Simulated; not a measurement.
# O8Ta2Lu2, r2SCAN: a self-consistent calculation at fixed positions

Program: an electronic-structure code (development build), plane waves with its own PAW datasets. The cell is a slab in vacuum. It was generated, and needn't be a real material.

## Input

Lengths are in Å, energies in eV and positions fractional. Keys for the starting density, mixing and convergence are left out.

```yaml
crystal:
  lattice:
    - [5.109964, 0.0, 0.0]
    - [-0.579984, 5.226074, 0.0]
    - [0.0, 0.0, 21.57709399]
  atoms:
    - { symbol: O, position: [0.263514, 0.102609, 0.39830895] }
    - { symbol: O, position: [0.744769, 0.401341, 0.39393627] }
    - { symbol: O, position: [0.763386, 0.908151, 0.60606373] }
    - { symbol: O, position: [0.261228, 0.617118, 0.60469845] }
    - { symbol: O, position: [0.275725, 0.492043, 0.48364033] }
    - { symbol: O, position: [0.730779, 0.996022, 0.48479142] }
    - { symbol: O, position: [0.745636, 0.513889, 0.51875583] }
    - { symbol: O, position: [0.263517, 0.006268, 0.51857005] }
    - { symbol: Ta, position: [0.995703, 0.257326, 0.44953168] }
    - { symbol: Ta, position: [0.998887, 0.742515, 0.54963196] }
    - { symbol: Lu, position: [0.498928, 0.255588, 0.56731502] }
    - { symbol: Lu, position: [0.501071, 0.75749, 0.43482688] }
kpoints:
  mp_grid: { grid: [4, 4, 1], shift: [0.0, 0.0, 0.0] }
magnetization:
  spin_polarized: false
scf:
  occupations: { method: cold, width: 0.0969 }
  lower_state_search: "off"
hamiltonian:
  pseudopotentials: { kind: paw }
  xc: r2scan
efield:
  axis: 3
  dipole_correction: true
basis:
  ecutwfc: 500
```

## Result

- Free energy: -53936.7847 eV per cell, -4494.7321 eV per atom (its zero depends on the PAW datasets)
- Energy extrapolated to zero smearing: -53936.7847 eV per cell
- Valence electrons: 124
- k-points at the start of the run: 10
- Spin: not polarised

Electrons near each atom are the smooth valence density's integral over a sphere (radii in Å: O 0.95, Ta 1.40, Lu 1.40). The spheres may overlap, only waves up to 11 Å⁻¹ are summed, and the values aren't ionic charges.

| Atom | Electrons |
|---|---|
| O 1 | 5.60 |
| O 2 | 5.60 |
| O 3 | 5.60 |
| O 4 | 5.62 |
| O 5 | 5.87 |
| O 6 | 5.87 |
| O 7 | 5.96 |
| O 8 | 5.87 |
| Ta 9 | 11.57 |
| Ta 10 | 11.97 |
| Lu 11 | 23.03 |
| Lu 12 | 23.15 |

Long-wave Fourier components of the smooth valence density, as the integral over the cell of the density times exp(-iG·r), in electrons:

| h k l | d, Å | Re | Im |
|---|---|---|---|
| 0 0 1 | 21.577 | -112 | 0.56 |
| 0 0 2 | 10.789 | 80.7 | -0.83 |
| 0 0 3 | 7.192 | -40.2 | 0.69 |
| 0 0 4 | 5.394 | 2.88 | -0.22 |
| 0 1 0 | 5.226 | -0.10 | 0.37 |
| 0 1 1 | 5.079 | 2.68 | -0.54 |
| 0 1 -1 | 5.079 | -2.46 | -0.27 |
| 1 0 0 | 5.079 | -25.8 | 0.33 |
| 1 0 1 | 4.944 | 23.2 | 0.06 |
| 1 0 -1 | 4.944 | 22.8 | -0.45 |
| 0 1 2 | 4.703 | -6.67 | 1.02 |
| 0 1 -2 | 4.703 | 6.35 | 0.04 |
| 1 0 2 | 4.595 | -15.7 | -0.56 |
| 1 0 -2 | 4.595 | -15.1 | 0.35 |

This state isn't known to be the ground state.
